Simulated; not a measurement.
# CoN6P6H3, a composed functional: a self-consistent calculation at fixed positions

Program: an electronic-structure code (development build), plane waves with its own PAW datasets. The cell is a known structure type with other elements put in, then strained and with its atoms displaced. It was generated, and needn't be a real material.

## Input

Lengths are in Å, energies in eV and positions fractional. Keys for the starting density, mixing and convergence are left out.

```yaml
crystal:
  lattice:
    - [7.481678, 0.151981, -0.043138]
    - [-3.609219, 6.266222, 0.167551]
    - [-0.038475, 0.150344, 6.550534]
  atoms:
    - { symbol: Co, position: [0.003968, 0.00695, 0.000517] }
    - { symbol: "N", position: [0.373268, 0.000319, 0.322227] }
    - { symbol: "N", position: [0.999515, 0.373146, 0.320253] }
    - { symbol: "N", position: [0.620594, 0.619865, 0.31865] }
    - { symbol: "N", position: [0.003176, 0.625023, 0.678169] }
    - { symbol: "N", position: [0.626898, 0.000459, 0.675982] }
    - { symbol: "N", position: [0.376218, 0.376464, 0.680414] }
    - { symbol: P, position: [0.235087, 0.997607, 0.196348] }
    - { symbol: P, position: [0.004713, 0.238262, 0.192736] }
    - { symbol: P, position: [0.762069, 0.758874, 0.196759] }
    - { symbol: P, position: [0.00155, 0.760166, 0.806561] }
    - { symbol: P, position: [0.761682, 0.001004, 0.805996] }
    - { symbol: P, position: [0.23921, 0.239885, 0.810358] }
    - { symbol: H, position: [0.500042, 0.999521, 0.49996] }
    - { symbol: H, position: [0.999041, 0.500477, 0.499211] }
    - { symbol: H, position: [0.499514, 0.50149, 0.496692] }
kpoints:
  mp_grid: { grid: [3, 3, 3], shift: [0.0, 0.0, 0.5] }
magnetization:
  spin_polarized: false
scf:
  occupations: { method: cold, width: 0.0148 }
  lower_state_search: "off"
hamiltonian:
  pseudopotentials: { kind: paw }
  xc: { exchange: rpbe, correlation: pbe }
basis:
  ecutwfc: 420
```

## Result

- Free energy: -12022.7051 eV per cell, -751.4191 eV per atom (its zero depends on the PAW datasets)
- Energy extrapolated to zero smearing: -12022.7044 eV per cell
- Valence electrons: 80
- k-points at the start of the run: 14
- Spin: not polarised

Electrons near each atom are the smooth valence density's integral over a sphere (radii in Å: Co 1.39, N 1.02, P 1.39, H 0.66). The spheres may overlap, only waves up to 11 Å⁻¹ are summed, and the values aren't ionic charges.

| Atom | Electrons |
|---|---|
| Co 1 | 17.87 |
| N 2 | 5.32 |
| N 3 | 5.27 |
| N 4 | 5.34 |
| N 5 | 5.28 |
| N 6 | 5.31 |
| N 7 | 5.31 |
| P 8 | 6.43 |
| P 9 | 6.37 |
| P 10 | 6.43 |
| P 11 | 6.30 |
| P 12 | 6.39 |
| P 13 | 6.48 |
| H 14 | 0.50 |
| H 15 | 0.48 |
| H 16 | 0.51 |

Long-wave Fourier components of the smooth valence density, as its integral over the cell times exp(-iG·r), in electrons:

| h k l | d, Å | Re | Im |
|---|---|---|---|
| 1 0 0 | 6.559 | 20.1 | -0.68 |
| 0 0 1 | 6.545 | 9.33 | -0.19 |
| 0 1 0 | 6.333 | 19.6 | -0.76 |
| 1 -1 0 | 6.325 | 20.0 | 0.29 |
| 1 0 1 | 4.662 | 19.7 | -0.52 |
| 0 1 1 | 4.660 | 19.4 | -0.76 |
| 1 -1 -1 | 4.628 | 20.1 | 0.63 |
| 1 0 -1 | 4.604 | 19.8 | -0.39 |
| 1 -1 1 | 4.472 | 19.5 | -0.07 |
| 0 1 -1 | 4.449 | 19.3 | -0.69 |
| 1 1 0 | 3.743 | -1.52 | -0.92 |
| 2 -1 0 | 3.738 | -2.20 | -0.14 |
| 1 -2 0 | 3.613 | -2.03 | 1.08 |
| 1 1 1 | 3.299 | -6.48 | -1.12 |

This state isn't known to be the ground state.
